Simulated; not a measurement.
# Cu2O4CrSn, PBE +U: a self-consistent calculation at fixed positions

Program: an electronic-structure code (development build), plane waves with its own PAW datasets. The cell is a crystal's, with a point defect. It was generated, and needn't be a real material.

## Input

Lengths are in Å, energies in eV and positions fractional. Keys for the starting density, mixing and convergence are left out.

```yaml
crystal:
  lattice:
    - [3.228458, 0.00543, 0.00842]
    - [-1.609526, 2.730043, -0.004929]
    - [0.032275, -0.003183, 12.26972]
  atoms:
    - { symbol: Cu, position: [0.307666, 0.592182, 0.231633], spin: 1.0 }
    - { symbol: Cu, position: [0.810272, 0.437346, 0.747662], spin: 1.0 }
    - { symbol: O, position: [0.280779, 0.614755, 0.101809] }
    - { symbol: O, position: [0.604253, 0.182225, 0.582166] }
    - { symbol: O, position: [0.400457, 0.635087, 0.429309] }
    - { symbol: O, position: [0.631851, 0.342751, 0.911653] }
    - { symbol: Cr, position: [0.96558, 0.953524, 0.995125], spin: -3.0 }
    - { symbol: Sn, position: [0.97948, 0.994413, 0.513161] }
kpoints:
  mp_grid: { grid: [6, 7, 2], shift: [0.0, 0.5, 0.5] }
magnetization:
  spin_polarized: true
scf:
  occupations: { method: cold, width: 0.0467 }
hamiltonian:
  pseudopotentials: { kind: paw }
  xc: pbe
  hubbard:
    sites:
      - { species: Cr, l: d, u_eff: 5.68 }
      - { species: Cu, l: d, u_eff: 6.11 }
    projectors: all-electron-ortho-atomic
basis:
  ecutwfc: 420
```

## Result

- Free energy: -24912.6933 eV per cell, -3114.0867 eV per atom (its zero depends on the PAW datasets)
- Energy extrapolated to zero smearing: -24912.6932 eV per cell
- Valence electrons: 90
- k-points at the start of the run: 42
- Spin: collinear
- Total spin moment of the cell: about -3.3 μB

Electrons near each atom are the smooth valence density's integral over a sphere (radii in Å: Cu 1.40, O 0.95, Cr 1.40, Sn 1.40). The spheres may overlap, only waves up to 11 Å⁻¹ are summed, and the values aren't ionic charges. The spin moments are the program's own, from other spheres that don't overlap.

| Atom | Electrons | Spin moment, μB |
|---|---|---|
| Cu 1 | 19.28 | 0.02 |
| Cu 2 | 18.29 | 0.00 |
| O 3 | 5.79 | 0.13 |
| O 4 | 5.89 | 0.00 |
| O 5 | 5.76 | 0.00 |
| O 6 | 5.64 | 0.17 |
| Cr 7 | 13.12 | -2.80 |
| Sn 8 | 13.24 | 0.00 |

Long-wave Fourier components of the smooth valence density, as its integral over the cell times exp(-iG·r), in electrons:

| h k l | d, Å | Re | Im |
|---|---|---|---|
| 0 0 1 | 12.270 | 1.44 | 1.60 |
| 0 0 2 | 6.135 | -0.31 | -6.56 |
| 0 0 3 | 4.090 | -7.30 | 2.87 |
| 0 0 4 | 3.067 | 35.4 | 7.53 |
| 1 0 0 | 2.784 | 5.74 | 1.91 |
| 1 -1 0 | 2.776 | -3.08 | 5.37 |
| 0 1 0 | 2.733 | -15.2 | 3.63 |
| 1 0 1 | 2.717 | -28.9 | 8.26 |
| 1 0 -1 | 2.712 | 35.7 | -11.1 |
| 1 -1 1 | 2.710 | 31.8 | -9.34 |
| 1 -1 -1 | 2.704 | -28.9 | 4.94 |
| 0 1 -1 | 2.668 | -22.9 | 0.66 |
| 0 1 1 | 2.667 | 15.6 | 5.06 |
| 1 0 2 | 2.539 | 4.59 | 1.13 |

This state isn't known to be the ground state.
